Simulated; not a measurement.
# Se4Na8, PBE: a self-consistent calculation at fixed positions

Program: an electronic-structure code (development build), plane waves with its own PAW datasets. The cell is a known structure type with other elements put in, then strained and with its atoms displaced. It was generated, and needn't be a real material.

## Input

Lengths are in Å, energies in eV and positions fractional. Keys for the starting density, mixing and convergence are left out.

```yaml
crystal:
  lattice:
    - [7.535999, 0.084444, 0.045874]
    - [0.050448, 4.520658, 0.065742]
    - [0.04922, 0.118067, 8.186709]
  atoms:
    - { symbol: Se, position: [0.215015, 0.228138, 0.379576] }
    - { symbol: Se, position: [0.303961, 0.765462, 0.885863] }
    - { symbol: Se, position: [0.702245, 0.320117, 0.096547] }
    - { symbol: Se, position: [0.774897, 0.729643, 0.602742] }
    - { symbol: Na, position: [0.328409, 0.218025, 0.050913] }
    - { symbol: Na, position: [0.14769, 0.724997, 0.550457] }
    - { symbol: Na, position: [0.829427, 0.173275, 0.397962] }
    - { symbol: Na, position: [0.62682, 0.702435, 0.943618] }
    - { symbol: Na, position: [0.484833, 0.212317, 0.693807] }
    - { symbol: Na, position: [0.013225, 0.747879, 0.148484] }
    - { symbol: Na, position: [0.957763, 0.239198, 0.806746] }
    - { symbol: Na, position: [0.514885, 0.722783, 0.312805] }
kpoints:
  mp_grid: { grid: [3, 4, 3], shift: [0.5, 0.5, 0.0] }
magnetization:
  spin_polarized: false
scf:
  occupations: { method: fermi_dirac }
  lower_state_search: "off"
hamiltonian:
  pseudopotentials: { kind: paw }
  xc: pbe
basis:
  ecutwfc: 420
```

## Result

- Free energy: -33777.9700 eV per cell, -2814.8308 eV per atom (its zero depends on the PAW datasets)
- Energy extrapolated to zero smearing: -33777.9700 eV per cell
- Valence electrons: 136
- k-points at the start of the run: 18
- Spin: not polarised

Electrons near each atom are the smooth valence density's integral over a sphere (radii in Å: Se 1.40, Na 1.40). The spheres may overlap, only waves up to 11 Å⁻¹ are summed, and the values aren't ionic charges.

| Atom | Electrons |
|---|---|
| Se 1 | 15.05 |
| Se 2 | 15.12 |
| Se 3 | 15.16 |
| Se 4 | 15.04 |
| Na 5 | 8.49 |
| Na 6 | 8.40 |
| Na 7 | 8.41 |
| Na 8 | 8.81 |
| Na 9 | 8.24 |
| Na 10 | 8.20 |
| Na 11 | 8.20 |
| Na 12 | 8.23 |

Long-wave Fourier components of the smooth valence density, as its integral over the cell times exp(-iG·r), in electrons:

| h k l | d, Å | Re | Im |
|---|---|---|---|
| 0 0 1 | 8.184 | 3.66 | -0.86 |
| 1 0 0 | 7.534 | -4.89 | 1.10 |
| 1 0 1 | 5.575 | -15.0 | -3.01 |
| 1 0 -1 | 5.511 | -13.8 | 1.72 |
| 0 1 0 | 4.518 | -1.82 | 1.95 |
| 0 0 2 | 4.092 | 11.7 | 2.49 |
| 0 1 1 | 4.005 | -22.2 | 0.23 |
| 1 1 0 | 3.913 | 2.52 | -10.5 |
| 0 1 -1 | 3.908 | 10.3 | -2.74 |
| 1 -1 0 | 3.838 | 3.39 | -7.01 |
| 2 0 0 | 3.767 | -26.1 | -0.23 |
| 1 0 2 | 3.613 | 26.8 | -3.03 |
| 1 0 -2 | 3.578 | -26.8 | 3.01 |
| 1 1 1 | 3.574 | 17.5 | -10.6 |

This state isn't known to be the ground state.
